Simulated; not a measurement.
# Au8Y6, PBE: a self-consistent calculation at fixed positions

Program: an electronic-structure code (development build), plane waves with its own PAW datasets. The cell is strained, with displaced atoms. It was generated, and needn't be a real material.

## Input

Lengths are in Å, energies in eV and positions fractional. Keys for the starting density, mixing and convergence are left out.

```yaml
crystal:
  lattice:
    - [6.443787, 4.111137, 2.069694]
    - [-6.403332, 3.938955, 2.267886]
    - [-0.128887, -7.879105, 1.836938]
  atoms:
    - { symbol: Au, position: [0.437036, 0.755944, 0.923937] }
    - { symbol: Au, position: [0.924007, 0.414774, 0.747485] }
    - { symbol: Au, position: [0.760106, 0.920431, 0.432392] }
    - { symbol: Au, position: [0.572731, 0.234293, 0.066355] }
    - { symbol: Au, position: [0.091783, 0.561665, 0.254487] }
    - { symbol: Au, position: [0.23218, 0.064948, 0.561229] }
    - { symbol: Au, position: [0.986933, 0.984704, 0.982082] }
    - { symbol: Au, position: [0.502239, 0.493667, 0.494277] }
    - { symbol: "Y", position: [0.245737, 0.396562, 0.012353] }
    - { symbol: "Y", position: [0.989784, 0.251541, 0.383077] }
    - { symbol: "Y", position: [0.371375, 0.989861, 0.256083] }
    - { symbol: "Y", position: [0.725307, 0.601109, 0.991408] }
    - { symbol: "Y", position: [0.977759, 0.732483, 0.593997] }
    - { symbol: "Y", position: [0.604094, 0.976945, 0.721844] }
kpoints:
  mp_grid: { grid: [4, 3, 4], shift: [0.5, 0.5, 0.5] }
magnetization:
  spin_polarized: false
scf:
  occupations: { method: fermi_dirac }
  lower_state_search: "off"
hamiltonian:
  pseudopotentials: { kind: paw }
  xc: pbe
basis:
  ecutwfc: 420
```

## Result

- Free energy: -128298.2631 eV per cell, -9164.1617 eV per atom (its zero depends on the PAW datasets)
- Energy extrapolated to zero smearing: -128298.1156 eV per cell
- Valence electrons: 218
- k-points at the start of the run: 24
- Spin: not polarised

Electrons near each atom are the smooth valence density's integral over a sphere (radii in Å: Au 1.40, Y 1.40). The spheres may overlap, only waves up to 11 Å⁻¹ are summed, and the values aren't ionic charges.

| Atom | Electrons |
|---|---|
| Au 1 | 17.89 |
| Au 2 | 17.93 |
| Au 3 | 17.94 |
| Au 4 | 17.88 |
| Au 5 | 17.91 |
| Au 6 | 17.90 |
| Au 7 | 17.99 |
| Au 8 | 17.82 |
| Y 9 | 8.95 |
| Y 10 | 8.85 |
| Y 11 | 8.85 |
| Y 12 | 8.82 |
| Y 13 | 8.86 |
| Y 14 | 8.91 |

Long-wave Fourier components of the smooth valence density, as its integral over the cell times exp(-iG·r), in electrons:

| h k l | d, Å | Re | Im |
|---|---|---|---|
| 1 0 -1 | 6.827 | 0.07 | -0.39 |
| 0 1 -1 | 6.663 | -0.64 | -2.87 |
| 1 -1 0 | 6.420 | 0.09 | 4.97 |
| 0 1 0 | 5.523 | 4.53 | 1.77 |
| 1 0 0 | 5.425 | 4.40 | 1.78 |
| 0 0 1 | 5.351 | 0.32 | 0.26 |
| 1 1 -1 | 4.404 | -16.8 | 1.48 |
| 1 -1 -1 | 4.192 | -15.6 | 0.70 |
| 1 -1 1 | 4.034 | -15.1 | 3.52 |
| 1 1 -2 | 3.962 | 28.9 | -0.31 |
| 2 -1 -1 | 3.809 | 28.3 | 0.06 |
| 1 -2 1 | 3.724 | 25.0 | -2.59 |
| 0 2 -1 | 3.635 | -13.9 | 1.63 |
| 2 0 -1 | 3.628 | 36.3 | -7.07 |

This state isn't known to be the ground state.
